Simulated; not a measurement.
# V6Pd2, PBE: a self-consistent calculation at fixed positions

Program: an electronic-structure code (development build), plane waves with its own PAW datasets. The cell is a slab in vacuum. It was generated, and needn't be a real material.

## Input

Lengths are in Å, energies in eV and positions fractional. Keys for the starting density, mixing and convergence are left out.

```yaml
crystal:
  lattice:
    - [4.918546, 0.0, 0.0]
    - [-0.287331, 4.656984, 0.0]
    - [0.0, 0.0, 17.657644]
  atoms:
    - { symbol: V, position: [0.997267, 0.496707, 0.024534] }
    - { symbol: V, position: [0.735007, 0.987065, 0.113534] }
    - { symbol: V, position: [0.991184, 0.528219, 0.176152] }
    - { symbol: V, position: [0.234434, 0.028176, 0.109904] }
    - { symbol: V, position: [0.49158, 0.781378, 0.238056] }
    - { symbol: V, position: [0.473032, 0.275702, 0.247552] }
    - { symbol: Pd, position: [0.016708, 0.046409, 0.24146] }
    - { symbol: Pd, position: [0.485055, 0.534966, 0.111659] }
kpoints:
  mp_grid: { grid: [4, 4, 1], shift: [0.5, 0.5, 0.0] }
magnetization:
  spin_polarized: false
scf:
  occupations: { method: cold, width: 0.0113 }
  lower_state_search: "off"
hamiltonian:
  pseudopotentials: { kind: paw }
  xc: pbe
basis:
  ecutwfc: 420
```

## Result

- Free energy: -31412.1635 eV per cell, -3926.5204 eV per atom (its zero depends on the PAW datasets)
- Energy extrapolated to zero smearing: -31412.1633 eV per cell
- Valence electrons: 114
- k-points at the start of the run: 8
- Spin: not polarised

Electrons near each atom are the smooth valence density's integral over a sphere (radii in Å: V 1.40, Pd 1.40). The spheres may overlap, only waves up to 11 Å⁻¹ are summed, and the values aren't ionic charges.

| Atom | Electrons |
|---|---|
| V 1 | 11.71 |
| V 2 | 12.36 |
| V 3 | 12.16 |
| V 4 | 12.29 |
| V 5 | 12.39 |
| V 6 | 12.33 |
| Pd 7 | 17.48 |
| Pd 8 | 17.57 |

Long-wave Fourier components of the smooth valence density, as the integral over the cell of the density times exp(-iG·r), in electrons:

| h k l | d, Å | Re | Im |
|---|---|---|---|
| 0 0 1 | 17.658 | 53.6 | -84.7 |
| 0 0 2 | 8.829 | -30.0 | -58.6 |
| 0 0 3 | 5.886 | -26.5 | 1.64 |
| 1 0 0 | 4.909 | 0.18 | -4.61 |
| 1 0 1 | 4.730 | -0.58 | 3.53 |
| 1 0 -1 | 4.730 | 7.58 | -5.42 |
| 0 1 0 | 4.657 | 0.27 | -0.38 |
| 0 1 1 | 4.503 | -10.2 | -5.00 |
| 0 1 -1 | 4.503 | -7.80 | 10.3 |
| 0 0 4 | 4.414 | 6.59 | -0.79 |
| 1 0 2 | 4.290 | 6.00 | 6.08 |
| 1 0 -2 | 4.290 | 8.08 | -0.27 |
| 0 1 2 | 4.119 | -12.1 | 6.60 |
| 0 1 -2 | 4.119 | -20.4 | -0.12 |

This state isn't known to be the ground state.
